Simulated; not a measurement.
# Sb6O4Li2, a composed functional: a self-consistent calculation at fixed positions

Program: an electronic-structure code (development build), plane waves with its own PAW datasets. The cell is a known structure type with other elements put in, at an estimated volume, with no exact symmetry. It was generated, and needn't be a real material.

## Input

Lengths are in Å, energies in eV and positions fractional. Keys for the starting density, mixing and convergence are left out.

```yaml
crystal:
  lattice:
    - [-0.01191375, 0.00887743, 6.43380718]
    - [6.7663594, 0.00266585, -0.01249968]
    - [3.39135594, 5.58476841, -3.21540103]
  atoms:
    - { symbol: Sb, position: [0.516479, 0.978182, 0.515769] }
    - { symbol: Sb, position: [0.005202, 0.964132, 0.500792] }
    - { symbol: Sb, position: [0.985191, 0.503877, 0.495456] }
    - { symbol: Sb, position: [0.516146, 0.493289, 0.499244] }
    - { symbol: O, position: [0.109441, 0.237726, 0.187962] }
    - { symbol: O, position: [0.907925, 0.76676, 0.818015] }
    - { symbol: O, position: [0.408275, 0.385112, 0.820308] }
    - { symbol: O, position: [0.590388, 0.57891, 0.185526] }
    - { symbol: Sb, position: [0.978883, 0.019987, 0.974431] }
    - { symbol: Sb, position: [0.519357, 0.98562, 0.99116] }
    - { symbol: Li, position: [0.2639, 0.497343, 0.006919] }
    - { symbol: Li, position: [0.763934, 0.491583, 0.01289] }
kpoints:
  mp_grid: { grid: [3, 3, 3], shift: [0.5, 0.5, 0.0] }
magnetization:
  spin_polarized: false
scf:
  occupations: { method: gaussian, width: 0.2325 }
  lower_state_search: "off"
hamiltonian:
  pseudopotentials: { kind: paw }
  xc:
    exchange: { pbe: { weight: 1.0, kappa: 1.226, mu: 0.2484 } }
    correlation: pbe
total_charge: 2
basis:
  ecutwfc: 420
```

## Result

- Free energy: -41810.5327 eV per cell, -3484.2111 eV per atom (its zero depends on the PAW datasets)
- Energy extrapolated to zero smearing: -41810.4874 eV per cell
- Valence electrons: 118
- k-points at the start of the run: 14
- Spin: not polarised

Electrons near each atom are the smooth valence density's integral over a sphere (radii in Å: Sb 1.40, O 0.95, Li 1.40). The spheres may overlap, only waves up to 11 Å⁻¹ are summed, and the values aren't ionic charges.

| Atom | Electrons |
|---|---|
| Sb 1 | 12.73 |
| Sb 2 | 12.73 |
| Sb 3 | 12.76 |
| Sb 4 | 12.74 |
| O 5 | 5.45 |
| O 6 | 5.50 |
| O 7 | 5.47 |
| O 8 | 5.52 |
| Sb 9 | 12.72 |
| Sb 10 | 12.74 |
| Li 11 | 2.62 |
| Li 12 | 2.55 |

Long-wave Fourier components of the smooth valence density, as its integral over the cell times exp(-iG·r), in electrons:

| h k l | d, Å | Re | Im |
|---|---|---|---|
| 0 1 1 | 5.790 | 12.5 | 0.31 |
| 0 1 0 | 5.786 | 11.4 | 2.56 |
| 0 0 1 | 5.588 | -11.0 | 3.05 |
| 1 0 0 | 5.582 | -0.33 | 5.86 |
| 1 0 -1 | 5.569 | 0.34 | -0.54 |
| 1 -1 -1 | 4.671 | 0.16 | 7.91 |
| 1 1 0 | 4.654 | -1.62 | 1.66 |
| 1 -1 0 | 3.586 | 15.9 | 0.59 |
| 1 -1 -2 | 3.581 | -16.3 | -1.13 |
| 1 1 1 | 3.581 | -16.3 | 0.66 |
| 1 1 -1 | 3.572 | 15.5 | 0.77 |
| 0 2 1 | 3.383 | -26.2 | -6.16 |
| 0 1 2 | 3.264 | 15.9 | 5.83 |
| 0 1 -1 | 3.262 | 15.9 | -8.22 |

This state isn't known to be the ground state.
